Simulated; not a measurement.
# Pb3Th, r2SCAN: a self-consistent calculation at fixed positions

Program: an electronic-structure code (development build), plane waves with its own PAW datasets. The cell is a known structure type with other elements put in, at an estimated volume. It was generated, and needn't be a real material.

## Input

Lengths are in Å, energies in eV and positions fractional. Keys for the starting density, mixing and convergence are left out.

```yaml
crystal:
  lattice:
    - [4.971739, 0.0, 0.0]
    - [0.0, 4.971739, 0.0]
    - [0.0, 0.0, 4.971739]
  atoms:
    - { symbol: Pb, position: [0.0, 0.5, 0.5] }
    - { symbol: Pb, position: [0.5, 0.0, 0.5] }
    - { symbol: Pb, position: [0.5, 0.5, 0.0] }
    - { symbol: Th, position: [0.0, 0.0, 0.0] }
kpoints:
  mp_grid: { grid: [4, 4, 4], shift: [0.0, 0.0, 0.0] }
magnetization:
  spin_polarized: false
scf:
  occupations: { method: fermi_dirac, width: 0.1184 }
  lower_state_search: "off"
hamiltonian:
  pseudopotentials: { kind: paw }
  xc: r2scan
basis:
  ecutwfc: 500
```

## Result

- Free energy: -49008.4059 eV per cell, -12252.1015 eV per atom (its zero depends on the PAW datasets)
- Energy extrapolated to zero smearing: -49008.3246 eV per cell
- Valence electrons: 54
- k-points at the start of the run: 10
- Spin: not polarised

Electrons near each atom are the smooth valence density's integral over a sphere (radii in Å: Pb 1.40, Th 1.40). The spheres may overlap, only waves up to 11 Å⁻¹ are summed, and the values aren't ionic charges.

| Atom | Electrons |
|---|---|
| Pb 1 | 12.07 |
| Pb 2 | 12.07 |
| Pb 3 | 12.07 |
| Th 4 | 8.43 |

Long-wave Fourier components of the smooth valence density, as its integral over the cell times exp(-iG·r), in electrons:

| h k l | d, Å | Re | Im |
|---|---|---|---|
| 0 0 1 | 4.972 | -3.31 | 0.00 |
| 0 1 0 | 4.972 | -3.31 | 0.00 |
| 1 0 0 | 4.972 | -3.31 | 0.00 |
| 0 1 1 | 3.516 | -3.84 | 0.00 |
| 0 1 -1 | 3.516 | -3.84 | 0.00 |
| 1 0 1 | 3.516 | -3.84 | 0.00 |
| 1 0 -1 | 3.516 | -3.84 | 0.00 |
| 1 1 0 | 3.516 | -3.84 | 0.00 |
| 1 -1 0 | 3.516 | -3.84 | 0.00 |
| 1 1 1 | 2.870 | 24.8 | 0.00 |
| 1 1 -1 | 2.870 | 24.8 | 0.00 |
| 1 -1 1 | 2.870 | 24.8 | 0.00 |
| 1 -1 -1 | 2.870 | 24.8 | 0.00 |
| 0 0 2 | 2.486 | 20.2 | 0.00 |

This state isn't known to be the ground state.
